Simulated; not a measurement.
# K2Zn2Sb2, PBE: a self-consistent calculation at fixed positions

Program: an electronic-structure code (development build), plane waves with its own PAW datasets. The cell is strained, with displaced atoms. It was generated, and needn't be a real material.

## Input

Lengths are in Å, energies in eV and positions fractional. Keys for the starting density, mixing and convergence are left out.

```yaml
crystal:
  lattice:
    - [4.450489, -0.064411, 0.019021]
    - [-2.281026, 4.08695, -0.050842]
    - [0.043992, -0.110379, 10.689397]
  atoms:
    - { symbol: K, position: [0.96529, 0.985594, 0.007064] }
    - { symbol: K, position: [0.969857, 0.949928, 0.490073] }
    - { symbol: Zn, position: [0.318044, 0.654883, 0.755011] }
    - { symbol: Zn, position: [0.698172, 0.362366, 0.245154] }
    - { symbol: Sb, position: [0.313992, 0.676534, 0.256426] }
    - { symbol: Sb, position: [0.663264, 0.324158, 0.758514] }
kpoints:
  mp_grid: { grid: [5, 5, 2], shift: [0.5, 0.5, 0.5] }
magnetization:
  spin_polarized: false
scf:
  occupations: { method: gaussian, width: 0.0154 }
  lower_state_search: "off"
hamiltonian:
  pseudopotentials: { kind: paw }
  xc: pbe
basis:
  ecutwfc: 420
```

## Result

- Free energy: -22684.7463 eV per cell, -3780.7911 eV per atom (its zero depends on the PAW datasets)
- Energy extrapolated to zero smearing: -22684.7463 eV per cell
- Valence electrons: 72
- k-points at the start of the run: 25
- Spin: not polarised

Electrons near each atom are the smooth valence density's integral over a sphere (radii in Å: K 1.40, Zn 1.40, Sb 1.40). The spheres may overlap, only waves up to 11 Å⁻¹ are summed, and the values aren't ionic charges.

| Atom | Electrons |
|---|---|
| K 1 | 7.85 |
| K 2 | 7.82 |
| Zn 3 | 11.22 |
| Zn 4 | 11.28 |
| Sb 5 | 13.25 |
| Sb 6 | 13.20 |

Long-wave Fourier components of the smooth valence density, as the integral over the cell of the density times exp(-iG·r), in electrons:

| h k l | d, Å | Re | Im |
|---|---|---|---|
| 0 0 1 | 10.688 | 0.92 | -0.88 |
| 0 0 2 | 5.344 | -31.7 | 2.62 |
| 0 1 0 | 4.053 | -9.40 | 3.17 |
| 1 -1 0 | 3.947 | -10.5 | -0.96 |
| 1 0 0 | 3.855 | -4.76 | 2.11 |
| 0 1 -1 | 3.815 | -4.36 | -2.34 |
| 0 1 1 | 3.764 | 3.99 | -2.02 |
| 1 -1 1 | 3.723 | 0.53 | 1.27 |
| 1 -1 -1 | 3.683 | -1.09 | 0.15 |
| 1 0 -1 | 3.629 | 0.67 | 3.81 |
| 1 0 1 | 3.623 | -1.37 | -1.77 |
| 0 0 3 | 3.562 | -2.04 | -1.77 |
| 0 1 -2 | 3.261 | 30.4 | 2.13 |
| 1 -1 2 | 3.201 | 30.0 | -0.03 |

This state isn't known to be the ground state.
